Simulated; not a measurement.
# LiZnP, PBE: a self-consistent calculation at fixed positions

Program: an electronic-structure code (development build), plane waves with its own PAW datasets. The cell is a slab in vacuum. It was generated, and needn't be a real material.

## Input

Lengths are in Å, energies in eV and positions fractional. Keys for the starting density, mixing and convergence are left out.

```yaml
crystal:
  lattice:
    - [4.05504, 0.0, 0.0]
    - [2.128901, 3.478375, 0.0]
    - [0.0, 0.0, 17.08407171]
  atoms:
    - { symbol: Li, position: [0.808318, 0.887844, 0.44891749] }
    - { symbol: Zn, position: [0.599434, 0.467403, 0.55108251] }
    - { symbol: P, position: [0.205945, 0.12686, 0.50568201] }
kpoints:
  mp_grid: { grid: [5, 5, 1], shift: [0.0, 0.0, 0.0] }
magnetization:
  spin_polarized: false
scf:
  occupations: { method: fermi_dirac }
hamiltonian:
  pseudopotentials: { kind: paw }
  xc: pbe
basis:
  ecutwfc: 420
```

## Result

- Free energy: -4279.8440 eV per cell, -1426.6147 eV per atom (its zero depends on the PAW datasets)
- Energy extrapolated to zero smearing: -4279.8431 eV per cell
- Valence electrons: 20
- k-points at the start of the run: 13
- Spin: not polarised

Electrons near each atom are the smooth valence density's integral over a sphere (radii in Å: Li 1.40, Zn 1.40, P 1.39). The spheres may overlap, only waves up to 11 Å⁻¹ are summed, and the values aren't ionic charges.

| Atom | Electrons |
|---|---|
| Li 1 | 2.75 |
| Zn 2 | 11.24 |
| P 3 | 4.58 |

Long-wave Fourier components of the smooth valence density, as its integral over the cell times exp(-iG·r), in electrons:

| h k l | d, Å | Re | Im |
|---|---|---|---|
| 0 0 1 | 17.084 | -18.9 | 3.02 |
| 0 0 2 | 8.542 | 15.8 | -5.52 |
| 0 0 3 | 5.695 | -11.5 | 7.13 |
| 0 0 4 | 4.271 | 6.65 | -7.73 |
| 1 1 0 | 3.547 | 6.39 | -4.07 |
| 0 1 0 | 3.478 | -5.57 | -2.34 |
| 1 1 1 | 3.473 | -4.22 | 6.58 |
| 1 1 -1 | 3.473 | -7.75 | 1.16 |
| 1 0 0 | 3.459 | -5.91 | 4.69 |
| 0 0 5 | 3.417 | -2.02 | 7.37 |
| 0 1 1 | 3.408 | 6.19 | -0.88 |
| 0 1 -1 | 3.408 | 4.22 | 5.36 |
| 1 0 1 | 3.390 | 4.53 | -6.80 |
| 1 0 -1 | 3.390 | 6.57 | -1.95 |

This state isn't known to be the ground state.
